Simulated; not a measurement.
# As4Ti4, PBE: a self-consistent calculation at fixed positions

Program: an electronic-structure code (development build), plane waves with its own PAW datasets. The cell is disordered. It was generated, and needn't be a real material.

## Input

Lengths are in Å, energies in eV and positions fractional. Keys for the starting density, mixing and convergence are left out.

```yaml
crystal:
  lattice:
    - [6.132503, -0.163146, -0.803284]
    - [0.439969, 4.782333, -0.279476]
    - [-0.865321, -0.114853, 5.605044]
  atoms:
    - { symbol: As, position: [0.375122, 0.829704, 0.092879] }
    - { symbol: As, position: [0.583799, 0.001926, 0.577867] }
    - { symbol: As, position: [0.228475, 0.049478, 0.700104] }
    - { symbol: As, position: [0.095559, 0.728315, 0.330594] }
    - { symbol: Ti, position: [0.618902, 0.489683, 0.862688] }
    - { symbol: Ti, position: [0.366987, 0.335609, 0.215582] }
    - { symbol: Ti, position: [0.85289, 0.203112, 0.313257] }
    - { symbol: Ti, position: [0.045731, 0.570744, 0.757397] }
kpoints:
  mp_grid: { grid: [3, 4, 4], shift: [0.5, 0.0, 0.0] }
magnetization:
  spin_polarized: false
scf:
  occupations: { method: fermi_dirac }
  lower_state_search: "off"
hamiltonian:
  pseudopotentials: { kind: paw }
  xc: pbe
basis:
  ecutwfc: 420
```

## Result

- Free energy: -29422.2478 eV per cell, -3677.7810 eV per atom (its zero depends on the PAW datasets)
- Energy extrapolated to zero smearing: -29422.0703 eV per cell
- Valence electrons: 108
- k-points at the start of the run: 26
- Spin: not polarised

Electrons near each atom are the smooth valence density's integral over a sphere (radii in Å: As 1.40, Ti 1.40). The spheres may overlap, only waves up to 11 Å⁻¹ are summed, and the values aren't ionic charges.

| Atom | Electrons |
|---|---|
| As 1 | 14.41 |
| As 2 | 14.11 |
| As 3 | 14.29 |
| As 4 | 14.24 |
| Ti 5 | 10.67 |
| Ti 6 | 10.97 |
| Ti 7 | 10.67 |
| Ti 8 | 10.80 |

Long-wave Fourier components of the smooth valence density, as its integral over the cell times exp(-iG·r), in electrons:

| h k l | d, Å | Re | Im |
|---|---|---|---|
| 1 0 0 | 5.934 | -6.54 | -18.7 |
| 0 0 1 | 5.432 | -5.66 | -1.53 |
| 0 1 0 | 4.785 | 8.42 | 5.50 |
| 1 0 -1 | 4.700 | -6.78 | -3.30 |
| 1 1 0 | 3.817 | 2.30 | -0.56 |
| 0 1 -1 | 3.731 | -16.8 | 3.43 |
| 1 -1 0 | 3.639 | -22.6 | -12.0 |
| 1 0 1 | 3.551 | -13.6 | -7.99 |
| 1 1 -1 | 3.540 | -4.41 | 2.74 |
| 0 1 1 | 3.465 | -13.9 | 7.16 |
| 1 -1 -1 | 3.193 | -2.71 | -6.66 |
| 2 0 -1 | 2.969 | -28.6 | 16.4 |
| 2 0 0 | 2.967 | 2.91 | -7.81 |
| 1 -1 1 | 2.879 | 17.5 | 3.01 |

This state isn't known to be the ground state.
